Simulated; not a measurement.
# B8Lu4H, r2SCAN: a self-consistent calculation at fixed positions

Program: an electronic-structure code (development build), plane waves with its own PAW datasets. The cell is a crystal's, with a point defect. It was generated, and needn't be a real material.

## Input

Lengths are in Å, energies in eV and positions fractional. Keys for the starting density, mixing and convergence are left out.

```yaml
crystal:
  lattice:
    - [1.663115, 2.846299, -4.115377]
    - [-3.294764, 5.700828, 0.018201]
    - [1.649969, 2.865105, 4.123111]
  atoms:
    - { symbol: B, position: [0.445309, 0.153636, 0.903387] }
    - { symbol: B, position: [0.412766, 0.677865, 0.904113] }
    - { symbol: B, position: [0.936988, 0.15036, 0.440598] }
    - { symbol: B, position: [0.924315, 0.666895, 0.432833] }
    - { symbol: B, position: [0.071024, 0.342748, 0.589059] }
    - { symbol: B, position: [0.087686, 0.842445, 0.587848] }
    - { symbol: B, position: [0.571258, 0.339349, 0.096467] }
    - { symbol: B, position: [0.576662, 0.840368, 0.064347] }
    - { symbol: Lu, position: [0.010237, 0.971787, 0.007027] }
    - { symbol: Lu, position: [0.003713, 0.479539, 0.001037] }
    - { symbol: Lu, position: [0.50081, 0.008411, 0.465584] }
    - { symbol: Lu, position: [0.500542, 0.50959, 0.504488] }
    - { symbol: H, position: [0.724836, 0.399072, 0.216718] }
kpoints:
  mp_grid: { grid: [4, 3, 4], shift: [0.5, 0.0, 0.0] }
magnetization:
  spin_polarized: false
scf:
  occupations: { method: fermi_dirac }
  lower_state_search: "off"
hamiltonian:
  pseudopotentials: { kind: paw }
  xc: r2scan
basis:
  ecutwfc: 500
```

## Result

- Free energy: -60248.7262 eV per cell, -4634.5174 eV per atom (its zero depends on the PAW datasets)
- Energy extrapolated to zero smearing: -60248.6714 eV per cell
- Valence electrons: 125
- k-points at the start of the run: 24
- Spin: not polarised

Electrons near each atom are the smooth valence density's integral over a sphere (radii in Å: B 1.15, Lu 1.40, H 0.66). The spheres may overlap, only waves up to 11 Å⁻¹ are summed, and the values aren't ionic charges.

| Atom | Electrons |
|---|---|
| B 1 | 2.83 |
| B 2 | 2.92 |
| B 3 | 2.95 |
| B 4 | 2.85 |
| B 5 | 2.85 |
| B 6 | 3.01 |
| B 7 | 3.15 |
| B 8 | 2.92 |
| Lu 9 | 22.99 |
| Lu 10 | 22.99 |
| Lu 11 | 22.99 |
| Lu 12 | 22.98 |
| H 13 | 0.85 |

Long-wave Fourier components of the smooth valence density, as the integral over the cell of the density times exp(-iG·r), in electrons:

| h k l | d, Å | Re | Im |
|---|---|---|---|
| 0 1 0 | 5.710 | -0.29 | 1.07 |
| 1 0 0 | 4.703 | -0.23 | -1.06 |
| 0 0 1 | 4.701 | 0.28 | -4.73 |
| 0 1 1 | 4.701 | -0.51 | -3.94 |
| 1 1 0 | 4.681 | 0.65 | -0.47 |
| 1 0 -1 | 4.119 | 62.9 | -4.55 |
| 1 -1 -1 | 3.349 | -0.02 | -5.10 |
| 1 1 -1 | 3.333 | -0.75 | -2.92 |
| 1 1 1 | 3.301 | -0.36 | 3.45 |
| 1 -1 0 | 3.070 | -0.96 | -1.96 |
| 0 1 -1 | 3.063 | 0.90 | 4.88 |
| 0 2 1 | 3.063 | -0.32 | 10.3 |
| 1 2 0 | 3.051 | -1.12 | 13.1 |
| 1 0 1 | 2.863 | 61.0 | 1.19 |

This state isn't known to be the ground state.
